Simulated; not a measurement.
# MoC4, PBE: a self-consistent calculation at fixed positions

Program: an electronic-structure code (development build), plane waves with its own PAW datasets. The cell is a known structure type with other elements put in, then strained and with its atoms displaced. It was generated, and needn't be a real material.

## Input

Lengths are in Å, energies in eV and positions fractional. Keys for the starting density, mixing and convergence are left out.

```yaml
crystal:
  lattice:
    - [-0.05832, 0.070273, 3.177116]
    - [2.567893, -2.532477, 1.485366]
    - [2.583349, 2.489613, -1.578967]
  atoms:
    - { symbol: Mo, position: [0.955415, 0.012722, 0.022448] }
    - { symbol: C, position: [0.364069, 0.821306, 0.543932] }
    - { symbol: C, position: [0.245045, 0.395679, 0.748816] }
    - { symbol: C, position: [0.603589, 0.174104, 0.398755] }
    - { symbol: C, position: [0.754547, 0.583217, 0.20304] }
kpoints:
  mp_grid: { grid: [7, 5, 5], shift: [0.5, 0.0, 0.0] }
magnetization:
  spin_polarized: false
scf:
  occupations: { method: fermi_dirac }
  lower_state_search: "off"
hamiltonian:
  pseudopotentials: { kind: paw }
  xc: pbe
basis:
  ecutwfc: 420
```

## Result

- Free energy: -5946.6037 eV per cell, -1189.3207 eV per atom (its zero depends on the PAW datasets)
- Energy extrapolated to zero smearing: -5946.5638 eV per cell
- Valence electrons: 30
- k-points at the start of the run: 88
- Spin: not polarised

Electrons near each atom are the smooth valence density's integral over a sphere (radii in Å: Mo 1.40, C 1.06). The spheres may overlap, only waves up to 11 Å⁻¹ are summed, and the values aren't ionic charges.

| Atom | Electrons |
|---|---|
| Mo 1 | 13.35 |
| C 2 | 3.64 |
| C 3 | 3.51 |
| C 4 | 3.66 |
| C 5 | 3.56 |

Long-wave Fourier components of the smooth valence density, as its integral over the cell times exp(-iG·r), in electrons:

| h k l | d, Å | Re | Im |
|---|---|---|---|
| 0 1 0 | 3.647 | 7.04 | -0.99 |
| 0 0 1 | 3.591 | 5.02 | -2.04 |
| 1 0 0 | 2.747 | 3.91 | 1.70 |
| 1 0 -1 | 2.746 | 3.90 | 3.42 |
| 1 1 0 | 2.659 | 5.42 | 1.32 |
| 1 1 -1 | 2.641 | 6.36 | 2.22 |
| 0 1 1 | 2.574 | 4.86 | -1.72 |
| 0 1 -1 | 2.544 | 3.83 | 0.63 |
| 1 -1 -1 | 1.917 | 7.36 | 1.34 |
| 1 -1 0 | 1.911 | 2.77 | 1.12 |
| 1 0 1 | 1.865 | 7.14 | 1.28 |
| 1 0 -2 | 1.864 | 2.71 | 2.19 |
| 1 1 1 | 1.842 | 2.31 | -0.08 |
| 1 1 -2 | 1.825 | 6.17 | 0.94 |

This state isn't known to be the ground state.
